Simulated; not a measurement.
# Ru2Cr4, a composed functional: a self-consistent calculation at fixed positions

Program: an electronic-structure code (development build), plane waves with its own PAW datasets. The cell is a known structure type with other elements put in, at an estimated volume. It was generated, and needn't be a real material.

## Input

Lengths are in Å, energies in eV and positions fractional. Keys for the starting density, mixing and convergence are left out.

```yaml
crystal:
  lattice:
    - [0.0, 4.263697, 4.263697]
    - [4.263697, 0.0, 4.263697]
    - [4.263697, 4.263697, 0.0]
  atoms:
    - { symbol: Ru, position: [0.0, 0.0, 0.0] }
    - { symbol: Ru, position: [0.25, 0.25, 0.25] }
    - { symbol: Cr, position: [0.625, 0.625, 0.625] }
    - { symbol: Cr, position: [0.125, 0.625, 0.625] }
    - { symbol: Cr, position: [0.625, 0.625, 0.125] }
    - { symbol: Cr, position: [0.625, 0.125, 0.625] }
kpoints:
  mp_grid: { grid: [2, 2, 2], shift: [0, 0, 0] }
magnetization:
  spin_polarized: false
scf:
  occupations: { method: fermi_dirac }
hamiltonian:
  pseudopotentials: { kind: paw }
  xc:
    exchange: pbe
    correlation: pbe
    exx: { coeff: 0.133, omega: 0.117 }
basis:
  ecutwfc: 420
```

## Result

The hybrid ran on the mesh above. Its free energy and density were then corrected to a 4×4×4 mesh, by adding the change that a PBE run showed between the two meshes.

- Free energy: -25244.8937 eV per cell, -4207.4823 eV per atom (its zero depends on the PAW datasets)
- Valence electrons: 88
- k-points at the start of the run: 3
- Spin: not polarised

Electrons near each atom are the smooth valence density's integral over a sphere (radii in Å: Ru 1.40, Cr 1.40). The spheres may overlap, only waves up to 11 Å⁻¹ are summed, and the values aren't ionic charges.

| Atom | Electrons |
|---|---|
| Ru 1 | 14.36 |
| Ru 2 | 14.36 |
| Cr 3 | 12.63 |
| Cr 4 | 12.63 |
| Cr 5 | 12.63 |
| Cr 6 | 12.63 |

Long-wave Fourier components of the smooth valence density, as its integral over the cell times exp(-iG·r), in electrons:

| h k l | d, Å | Re | Im |
|---|---|---|---|
| 0 0 1 | 4.923 | -3.57 | 3.57 |
| 0 1 0 | 4.923 | -3.57 | 3.57 |
| 1 0 0 | 4.923 | -3.57 | 3.57 |
| 1 1 1 | 4.923 | -3.57 | -3.57 |
| 0 1 -1 | 3.015 | 19.3 | 0.00 |
| 1 0 -1 | 3.015 | 19.3 | 0.00 |
| 1 1 2 | 3.015 | 19.3 | 0.00 |
| 1 2 1 | 3.015 | 19.3 | 0.00 |
| 1 -1 0 | 3.015 | 19.3 | 0.00 |
| 2 1 1 | 3.015 | 19.3 | 0.00 |
| 0 1 2 | 2.571 | 19.8 | 19.8 |
| 0 2 1 | 2.571 | 19.8 | 19.8 |
| 1 0 2 | 2.571 | 19.8 | 19.8 |
| 1 1 -1 | 2.571 | 19.8 | -19.8 |

This state isn't known to be the ground state.
